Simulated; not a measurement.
# Sr6P8, r2SCAN: a self-consistent calculation at fixed positions

Program: an electronic-structure code (development build), plane waves with its own PAW datasets. The cell is strained, with displaced atoms. It was generated, and needn't be a real material.

## Input

Lengths are in Å, energies in eV and positions fractional. Keys for the starting density, mixing and convergence are left out.

```yaml
crystal:
  lattice:
    - [-7.203009, 0.010111, 2.956006]
    - [-0.01676, -0.037468, 5.870965]
    - [-0.043421, 8.738224, 2.879746]
  atoms:
    - { symbol: Sr, position: [0.020817, 0.220564, 0.027114] }
    - { symbol: Sr, position: [0.519715, 0.527456, 0.506905] }
    - { symbol: P, position: [0.823864, 0.851736, 0.015348] }
    - { symbol: P, position: [0.145406, 0.725424, 0.973029] }
    - { symbol: P, position: [0.69725, 0.950996, 0.504132] }
    - { symbol: P, position: [0.314158, 0.066249, 0.505604] }
    - { symbol: Sr, position: [0.496493, 0.178654, 0.151384] }
    - { symbol: Sr, position: [0.492037, 0.829058, 0.803453] }
    - { symbol: Sr, position: [0.016313, 0.934392, 0.671796] }
    - { symbol: Sr, position: [0.979292, 0.584406, 0.310563] }
    - { symbol: P, position: [0.309985, 0.421055, 0.860844] }
    - { symbol: P, position: [0.664069, 0.587268, 0.135791] }
    - { symbol: P, position: [0.205354, 0.988325, 0.331982] }
    - { symbol: P, position: [0.825924, 0.522418, 0.658027] }
kpoints:
  mp_grid: { grid: [3, 4, 2], shift: [0.0, 0.0, 0.0] }
magnetization:
  spin_polarized: false
scf:
  occupations: { method: fermi_dirac, width: 0.0455 }
  lower_state_search: "off"
hamiltonian:
  pseudopotentials: { kind: paw }
  xc: r2scan
basis:
  ecutwfc: 500
```

## Result

- Free energy: -27417.9838 eV per cell, -1958.4274 eV per atom (its zero depends on the PAW datasets)
- Energy extrapolated to zero smearing: -27417.9835 eV per cell
- Valence electrons: 100
- k-points at the start of the run: 14
- Spin: not polarised

Electrons near each atom are the smooth valence density's integral over a sphere (radii in Å: Sr 1.40, P 1.39). The spheres may overlap, only waves up to 11 Å⁻¹ are summed, and the values aren't ionic charges.

| Atom | Electrons |
|---|---|
| Sr 1 | 8.08 |
| Sr 2 | 8.07 |
| P 3 | 4.64 |
| P 4 | 4.73 |
| P 5 | 4.40 |
| P 6 | 4.66 |
| Sr 7 | 8.07 |
| Sr 8 | 8.08 |
| Sr 9 | 8.10 |
| Sr 10 | 8.06 |
| P 11 | 4.61 |
| P 12 | 4.50 |
| P 13 | 4.67 |
| P 14 | 4.48 |

Long-wave Fourier components of the smooth valence density, as the integral over the cell of the density times exp(-iG·r), in electrons:

| h k l | d, Å | Re | Im |
|---|---|---|---|
| 0 0 1 | 8.756 | 1.55 | 0.17 |
| 1 0 0 | 7.194 | 0.70 | -0.48 |
| 1 0 1 | 5.581 | 6.19 | -3.78 |
| 1 0 -1 | 5.537 | 2.92 | -0.17 |
| 1 1 0 | 5.214 | -4.13 | -4.72 |
| 0 1 0 | 5.204 | 3.14 | 7.65 |
| 1 1 1 | 5.188 | 0.40 | 12.7 |
| 0 1 1 | 5.160 | -7.96 | -0.95 |
| 0 0 2 | 4.378 | 5.44 | -6.06 |
| 0 1 -1 | 4.003 | 9.90 | -10.4 |
| 1 1 -1 | 4.000 | -8.26 | -5.94 |
| 1 1 2 | 3.965 | 7.47 | -5.76 |
| 0 1 2 | 3.945 | -8.31 | -10.9 |
| 1 0 2 | 3.753 | 7.92 | 0.86 |

This state isn't known to be the ground state.
